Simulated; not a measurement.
# Au4O4H4Cl4, a composed functional: a self-consistent calculation at fixed positions

Program: an electronic-structure code (development build), plane waves with its own PAW datasets. The cell is a known structure type with other elements put in, at an estimated volume. It was generated, and needn't be a real material.

## Input

Lengths are in Å, energies in eV and positions fractional. Keys for the starting density, mixing and convergence are left out.

```yaml
crystal:
  lattice:
    - [5.681677, 0.0, 0.0]
    - [0.0, 6.823126, 0.0]
    - [-2.636533, 0.0, 5.685114]
  atoms:
    - { symbol: Au, position: [0.25375, 0.11786, 0.96807] }
    - { symbol: Au, position: [0.24625, 0.61786, 0.03193] }
    - { symbol: Au, position: [0.74625, 0.88214, 0.03193] }
    - { symbol: Au, position: [0.75375, 0.38214, 0.96807] }
    - { symbol: O, position: [0.1508, 0.3525, 0.1189] }
    - { symbol: O, position: [0.3492, 0.8525, 0.8811] }
    - { symbol: O, position: [0.8492, 0.6475, 0.8811] }
    - { symbol: O, position: [0.6508, 0.1475, 0.1189] }
    - { symbol: H, position: [0.22393, 0.349412, 0.2932] }
    - { symbol: H, position: [0.27607, 0.849412, 0.7068] }
    - { symbol: H, position: [0.77607, 0.650588, 0.7068] }
    - { symbol: H, position: [0.72393, 0.150588, 0.2932] }
    - { symbol: Cl, position: [0.3218, 0.409, 0.6886] }
    - { symbol: Cl, position: [0.1782, 0.909, 0.3114] }
    - { symbol: Cl, position: [0.6782, 0.591, 0.3114] }
    - { symbol: Cl, position: [0.8218, 0.091, 0.6886] }
kpoints:
  mp_grid: { grid: [4, 3, 3], shift: [0.5, 0.0, 0.0] }
magnetization:
  spin_polarized: false
scf:
  occupations: { method: fermi_dirac, width: 0.0998 }
  lower_state_search: "off"
hamiltonian:
  pseudopotentials: { kind: paw }
  xc: { exchange: r2scan, correlation: pbe }
basis:
  ecutwfc: 500
```

## Result

- Free energy: -59313.1175 eV per cell, -3707.0698 eV per atom (its zero depends on the PAW datasets)
- Energy extrapolated to zero smearing: -59313.0326 eV per cell
- Valence electrons: 132
- k-points at the start of the run: 12
- Spin: not polarised

Electrons near each atom are the smooth valence density's integral over a sphere (radii in Å: Au 1.40, O 0.95, H 0.66, Cl 1.28). The spheres may overlap, only waves up to 11 Å⁻¹ are summed, and the values aren't ionic charges.

| Atom | Electrons |
|---|---|
| Au 1 | 18.15 |
| Au 2 | 18.15 |
| Au 3 | 18.15 |
| Au 4 | 18.15 |
| O 5 | 5.94 |
| O 6 | 5.94 |
| O 7 | 5.94 |
| O 8 | 5.94 |
| H 9 | 0.98 |
| H 10 | 0.98 |
| H 11 | 0.98 |
| H 12 | 0.98 |
| Cl 13 | 6.33 |
| Cl 14 | 6.33 |
| Cl 15 | 6.33 |
| Cl 16 | 6.33 |

Long-wave Fourier components of the smooth valence density, as its integral over the cell times exp(-iG·r), in electrons:

| h k l | d, Å | Re | Im |
|---|---|---|---|
| 0 0 1 | 5.685 | 70.5 | 0.00 |
| 0 1 1 | 4.368 | 4.90 | 0.00 |
| 0 1 -1 | 4.368 | -4.90 | 0.00 |
| 1 1 0 | 4.113 | -1.14 | 0.00 |
| 1 -1 0 | 4.113 | -1.14 | 0.00 |
| 1 1 -1 | 4.037 | -11.7 | 0.00 |
| 1 -1 -1 | 4.037 | -11.7 | 0.00 |
| 0 2 0 | 3.412 | 5.50 | 0.00 |
| 0 2 1 | 2.925 | -1.42 | 0.00 |
| 0 2 -1 | 2.925 | -1.42 | 0.00 |
| 1 1 1 | 2.902 | -3.01 | 0.00 |
| 1 -1 1 | 2.902 | -3.01 | 0.00 |
| 1 2 0 | 2.845 | -19.0 | 0.00 |
| 1 -2 0 | 2.845 | 19.0 | 0.00 |

This state isn't known to be the ground state.
